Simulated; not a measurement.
# Gd4Si4, PBE: a self-consistent calculation at fixed positions

Program: an electronic-structure code (development build), plane waves with its own PAW datasets. The cell is strained, with displaced atoms. It was generated, and needn't be a real material.

## Input

Lengths are in Å, energies in eV and positions fractional. Keys for the starting density, mixing and convergence are left out.

```yaml
crystal:
  lattice:
    - [8.097294, 0.045452, -0.054789]
    - [0.021994, 4.013063, 0.03163]
    - [-0.039534, 0.047167, 5.880105]
  atoms:
    - { symbol: Gd, position: [0.181981, 0.221004, 0.424604], spin: 7.0 }
    - { symbol: Gd, position: [0.317001, 0.712013, 0.86542], spin: 7.0 }
    - { symbol: Gd, position: [0.680508, 0.228743, 0.122268], spin: 7.0 }
    - { symbol: Gd, position: [0.788375, 0.723432, 0.626229], spin: 7.0 }
    - { symbol: Si, position: [0.523802, 0.272234, 0.620696] }
    - { symbol: Si, position: [0.937427, 0.745524, 0.088807] }
    - { symbol: Si, position: [0.031358, 0.199728, 0.829013] }
    - { symbol: Si, position: [0.444627, 0.770051, 0.368446] }
kpoints:
  mp_grid: { grid: [3, 5, 3], shift: [0.0, 0.0, 0.0] }
magnetization:
  spin_polarized: true
scf:
  occupations: { method: methfessel_paxton, width: 0.1763 }
hamiltonian:
  pseudopotentials: { kind: paw }
  xc: pbe
basis:
  ecutwfc: 420
```

## Result

- Free energy: -39877.3110 eV per cell, -4984.6639 eV per atom (its zero depends on the PAW datasets)
- Energy extrapolated to zero smearing: -39877.3122 eV per cell
- Valence electrons: 88
- k-points at the start of the run: 23
- Spin: collinear
- Total spin moment of the cell: about 29.1 μB

Electrons near each atom are the smooth valence density's integral over a sphere (radii in Å: Gd 1.40, Si 1.40). The spheres may overlap, only waves up to 11 Å⁻¹ are summed, and the values aren't ionic charges. The spin moments are the program's own, from other spheres that don't overlap.

| Atom | Electrons | Spin moment, μB |
|---|---|---|
| Gd 1 | 15.78 | 6.97 |
| Gd 2 | 15.73 | 7.01 |
| Gd 3 | 15.72 | 7.01 |
| Gd 4 | 15.75 | 7.01 |
| Si 5 | 3.41 | -0.03 |
| Si 6 | 3.27 | -0.04 |
| Si 7 | 3.33 | -0.04 |
| Si 8 | 3.35 | -0.04 |

Long-wave Fourier components of the smooth valence density, as its integral over the cell times exp(-iG·r), in electrons:

| h k l | d, Å | Re | Im |
|---|---|---|---|
| 1 0 0 | 8.096 | -3.01 | 0.88 |
| 0 0 1 | 5.879 | -3.45 | 5.65 |
| 1 0 -1 | 4.788 | -12.1 | 2.84 |
| 1 0 1 | 4.727 | -6.20 | 3.89 |
| 2 0 0 | 4.048 | -30.0 | -2.65 |
| 0 1 0 | 4.013 | -0.56 | -0.08 |
| 1 1 0 | 3.611 | 0.46 | -1.86 |
| 1 -1 0 | 3.579 | 2.43 | 1.58 |
| 2 0 -1 | 3.356 | 21.2 | 7.20 |
| 0 1 1 | 3.339 | -26.0 | -3.21 |
| 2 0 1 | 3.313 | -14.7 | -0.01 |
| 0 1 -1 | 3.290 | 23.8 | 7.14 |
| 1 1 1 | 3.089 | 29.8 | 6.54 |
| 1 -1 -1 | 3.085 | -25.0 | -1.37 |

This state isn't known to be the ground state.
